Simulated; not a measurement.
# FeAl, revPBE: a self-consistent calculation at fixed positions

Program: an electronic-structure code (development build), plane waves with its own PAW datasets. The cell matches entry 1541193 of the Crystallography Open Database, at 1.007 times its volume per atom.

## Input

Lengths are in Å, energies in eV and positions fractional. Keys for the starting density, mixing and convergence are left out.

```yaml
crystal:
  lattice:
    - [2.916568, 0.0, 0.0]
    - [0.0, 2.916568, 0.0]
    - [0.0, 0.0, 2.916568]
  atoms:
    - { symbol: Fe, position: [0.5, 0.5, 0.5] }
    - { symbol: Al, position: [0.0, 0.0, 0.0] }
kpoints:
  mp_grid: { grid: [6, 6, 6], shift: [0.5, 0.5, 0.5] }
magnetization:
  spin_polarized: false
scf:
  occupations: { method: fermi_dirac }
  lower_state_search: "off"
hamiltonian:
  pseudopotentials: { kind: paw }
  xc: revpbe
basis:
  ecutwfc: 420
```

## Result

- Free energy: -5024.0831 eV per cell, -2512.0415 eV per atom (its zero depends on the PAW datasets)
- Energy extrapolated to zero smearing: -5024.0362 eV per cell
- Valence electrons: 19
- k-points at the start of the run: 10
- Spin: not polarised

Electrons near each atom are the smooth valence density's integral over a sphere (radii in Å: Fe 1.40, Al 1.40). The spheres may overlap, only waves up to 11 Å⁻¹ are summed, and the values aren't ionic charges.

| Atom | Electrons |
|---|---|
| Fe 1 | 15.98 |
| Al 2 | 2.61 |

Long-wave Fourier components of the smooth valence density, as its integral over the cell times exp(-iG·r), in electrons:

| h k l | d, Å | Re | Im |
|---|---|---|---|
| 0 0 1 | 2.917 | -10.8 | 0.00 |
| 0 1 0 | 2.917 | -10.8 | 0.00 |
| 1 0 0 | 2.917 | -10.8 | 0.00 |
| 0 1 1 | 2.062 | 8.50 | 0.00 |
| 0 1 -1 | 2.062 | 8.50 | 0.00 |
| 1 0 1 | 2.062 | 8.50 | 0.00 |
| 1 0 -1 | 2.062 | 8.50 | 0.00 |
| 1 1 0 | 2.062 | 8.50 | 0.00 |
| 1 -1 0 | 2.062 | 8.50 | 0.00 |
| 1 1 1 | 1.684 | -7.12 | 0.00 |
| 1 1 -1 | 1.684 | -7.12 | 0.00 |
| 1 -1 1 | 1.684 | -7.12 | 0.00 |
| 1 -1 -1 | 1.684 | -7.12 | 0.00 |
| 0 0 2 | 1.458 | 5.55 | 0.00 |

This state isn't known to be the ground state.
